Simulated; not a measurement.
# Tm3GaBr3, r2SCAN: a self-consistent calculation at fixed positions

Program: an electronic-structure code (development build), plane waves with its own PAW datasets. The cell is a known structure type with other elements put in, then strained and with its atoms displaced. It was generated, and needn't be a real material.

## Input

Lengths are in Å, energies in eV and positions fractional. Keys for the starting density, mixing and convergence are left out.

```yaml
crystal:
  lattice:
    - [5.569544, 0.101456, 0.1009]
    - [0.101456, 5.825391, 0.073095]
    - [0.1009, 0.073095, 5.743072]
  atoms:
    - { symbol: Tm, position: [0.497131, 0.500887, 0.021576] }
    - { symbol: Tm, position: [0.006833, 0.482604, 0.498235] }
    - { symbol: Tm, position: [0.511277, 0.00401, 0.505978] }
    - { symbol: Ga, position: [0.49355, 0.497133, 0.491675] }
    - { symbol: Br, position: [0.513257, 0.003459, 0.000808] }
    - { symbol: Br, position: [0.996462, 0.499919, 0.00497] }
    - { symbol: Br, position: [0.996066, 0.991032, 0.494413] }
kpoints:
  mp_grid: { grid: [3, 3, 3], shift: [0.5, 0.0, 0.5] }
magnetization:
  spin_polarized: false
scf:
  occupations: { method: fermi_dirac }
  lower_state_search: standard
hamiltonian:
  pseudopotentials: { kind: paw }
  xc: r2scan
basis:
  ecutwfc: 500
```

## Result

- Free energy: -50945.0535 eV per cell, -7277.8648 eV per atom (its zero depends on the PAW datasets)
- Energy extrapolated to zero smearing: -50944.5987 eV per cell
- Valence electrons: 103
- k-points at the start of the run: 14
- Spin: not polarised

Electrons near each atom are the smooth valence density's integral over a sphere (radii in Å: Tm 1.40, Ga 1.40, Br 1.40). The spheres may overlap, only waves up to 11 Å⁻¹ are summed, and the values aren't ionic charges.

| Atom | Electrons |
|---|---|
| Tm 1 | 20.92 |
| Tm 2 | 20.92 |
| Tm 3 | 20.90 |
| Ga 4 | 12.31 |
| Br 5 | 6.18 |
| Br 6 | 6.22 |
| Br 7 | 6.23 |

Long-wave Fourier components of the smooth valence density, as its integral over the cell times exp(-iG·r), in electrons:

| h k l | d, Å | Re | Im |
|---|---|---|---|
| 0 1 0 | 5.821 | -26.4 | -2.65 |
| 0 0 1 | 5.739 | -26.7 | -3.23 |
| 1 0 0 | 5.564 | -26.3 | 0.43 |
| 0 1 1 | 4.138 | -11.8 | 6.33 |
| 1 1 0 | 4.095 | -11.7 | 2.13 |
| 1 0 1 | 4.067 | -11.8 | 1.81 |
| 0 1 -1 | 4.038 | -11.7 | -1.47 |
| 1 -1 0 | 3.954 | -11.3 | 4.26 |
| 1 0 -1 | 3.927 | -11.3 | -1.92 |
| 1 1 1 | 3.403 | 30.0 | -4.11 |
| 1 -1 1 | 3.269 | 29.8 | -6.06 |
| 1 1 -1 | 3.268 | 29.9 | 2.31 |
| 1 -1 -1 | 3.243 | 29.6 | 0.30 |
| 0 2 0 | 2.911 | 63.4 | 2.96 |

This state isn't known to be the ground state.
